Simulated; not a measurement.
# Ir2CB2Ce, PBE: a self-consistent calculation at fixed positions

Program: an electronic-structure code (development build), plane waves with its own PAW datasets. The cell is strained, with displaced atoms. It was generated, and needn't be a real material.

## Input

Lengths are in Å, energies in eV and positions fractional. Keys for the starting density, mixing and convergence are left out.

```yaml
crystal:
  lattice:
    - [0.005926, 3.813677, -0.02865]
    - [3.801675, 0.005926, 0.000256]
    - [1.903456, 1.948348, -5.188335]
  atoms:
    - { symbol: Ir, position: [0.715199, 0.249235, 0.492854] }
    - { symbol: Ir, position: [0.23887, 0.691692, 0.523571] }
    - { symbol: C, position: [0.959034, 0.988207, 0.036834] }
    - { symbol: B, position: [0.123818, 0.181691, 0.719958] }
    - { symbol: B, position: [0.853633, 0.808674, 0.284151] }
    - { symbol: Ce, position: [0.48853, 0.499538, 0.000367] }
kpoints:
  mp_grid: { grid: [5, 5, 4], shift: [0.0, 0.5, 0.0] }
magnetization:
  spin_polarized: false
scf:
  occupations: { method: fermi_dirac }
  lower_state_search: "off"
hamiltonian:
  pseudopotentials: { kind: paw }
  xc: pbe
basis:
  ecutwfc: 420
```

## Result

- Free energy: -31010.5209 eV per cell, -5168.4201 eV per atom (its zero depends on the PAW datasets)
- Energy extrapolated to zero smearing: -31010.4423 eV per cell
- Valence electrons: 56
- k-points at the start of the run: 51
- Spin: not polarised

Electrons near each atom are the smooth valence density's integral over a sphere (radii in Å: Ir 1.40, C 1.06, B 1.15, Ce 1.40). The spheres may overlap, only waves up to 11 Å⁻¹ are summed, and the values aren't ionic charges.

| Atom | Electrons |
|---|---|
| Ir 1 | 16.45 |
| Ir 2 | 16.56 |
| C 3 | 4.31 |
| B 4 | 3.59 |
| B 5 | 4.02 |
| Ce 6 | 9.37 |

Long-wave Fourier components of the smooth valence density, as its integral over the cell times exp(-iG·r), in electrons:

| h k l | d, Å | Re | Im |
|---|---|---|---|
| 0 0 1 | 5.174 | -17.1 | 0.67 |
| 1 0 1 | 3.596 | 2.95 | 0.12 |
| 0 1 0 | 3.569 | -5.92 | -0.52 |
| 0 1 1 | 3.568 | 1.72 | -0.15 |
| 1 0 0 | 3.561 | -2.54 | 0.25 |
| 1 1 1 | 2.696 | -8.95 | -4.23 |
| 1 -1 0 | 2.688 | -9.08 | 1.45 |
| 0 0 2 | 2.587 | 19.6 | -2.69 |
| 1 0 2 | 2.577 | -7.71 | -0.99 |
| 0 1 -1 | 2.555 | 1.09 | 1.66 |
| 0 1 2 | 2.554 | -2.69 | -0.84 |
| 1 0 -1 | 2.539 | -3.62 | 0.56 |
| 1 1 2 | 2.401 | 19.6 | 3.32 |
| 1 -1 1 | 2.396 | 17.9 | -1.38 |

This state isn't known to be the ground state.
